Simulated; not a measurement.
# CoV2O6, a composed functional: a self-consistent calculation at fixed positions

Program: an electronic-structure code (development build), plane waves with its own PAW datasets. The cell matches entry 2002322 of the Crystallography Open Database, at 1.004 times its volume per atom.

## Input

Lengths are in Å, energies in eV and positions fractional. Keys for the starting density, mixing and convergence are left out.

```yaml
crystal:
  lattice:
    - [4.63451664, 1.75646979, 0.0]
    - [4.63451664, -1.75646979, 0.0]
    - [2.43724704, 0.0, -6.17150782]
  atoms:
    - { symbol: Co, position: [0.0, 0.0, 0.0] }
    - { symbol: V, position: [0.8148, 0.7978, 0.6554] }
    - { symbol: V, position: [0.2022, 0.1852, 0.3446] }
    - { symbol: O, position: [0.673, 0.635, 0.89] }
    - { symbol: O, position: [0.365, 0.327, 0.11] }
    - { symbol: O, position: [0.978, 0.952, 0.723] }
    - { symbol: O, position: [0.048, 0.022, 0.277] }
    - { symbol: O, position: [0.708, 0.676, 0.436] }
    - { symbol: O, position: [0.324, 0.292, 0.564] }
kpoints:
  mp_grid: { grid: [6, 6, 3], shift: [0.0, 0.0, 0.0] }
magnetization:
  spin_polarized: false
scf:
  occupations: { method: fermi_dirac }
  lower_state_search: "off"
hamiltonian:
  pseudopotentials: { kind: paw }
  xc: { exchange: rpw86, correlation: pbe }
basis:
  ecutwfc: 420
```

## Result

- Free energy: -14463.0809 eV per cell, -1607.0090 eV per atom (its zero depends on the PAW datasets)
- Energy extrapolated to zero smearing: -14462.9905 eV per cell
- Valence electrons: 79
- k-points at the start of the run: 34
- Spin: not polarised

Electrons near each atom are the smooth valence density's integral over a sphere (radii in Å: Co 1.39, V 1.40, O 0.95). The spheres may overlap, only waves up to 11 Å⁻¹ are summed, and the values aren't ionic charges.

| Atom | Electrons |
|---|---|
| Co 1 | 16.42 |
| V 2 | 14.32 |
| V 3 | 14.32 |
| O 4 | 5.68 |
| O 5 | 5.68 |
| O 6 | 5.70 |
| O 7 | 5.70 |
| O 8 | 5.78 |
| O 9 | 5.78 |

Long-wave Fourier components of the smooth valence density, as its integral over the cell times exp(-iG·r), in electrons:

| h k l | d, Å | Re | Im |
|---|---|---|---|
| 0 0 1 | 6.171 | -0.73 | 0.00 |
| 1 1 1 | 4.366 | 13.8 | 0.00 |
| 1 1 0 | 4.311 | -2.92 | 0.00 |
| 0 1 0 | 3.253 | 19.3 | 0.08 |
| 1 0 0 | 3.253 | 19.3 | -0.08 |
| 1 1 2 | 3.107 | 28.3 | 0.00 |
| 0 0 2 | 3.086 | 5.77 | 0.00 |
| 0 1 1 | 3.058 | -9.16 | -1.53 |
| 1 0 1 | 3.058 | -9.16 | 1.53 |
| 1 1 -1 | 3.047 | 31.5 | 0.00 |
| 0 1 -1 | 2.726 | 21.7 | 0.58 |
| 1 0 -1 | 2.726 | 21.7 | -0.58 |
| 0 1 2 | 2.412 | 1.14 | -1.52 |
| 1 0 2 | 2.412 | 1.14 | 1.52 |

This state isn't known to be the ground state.
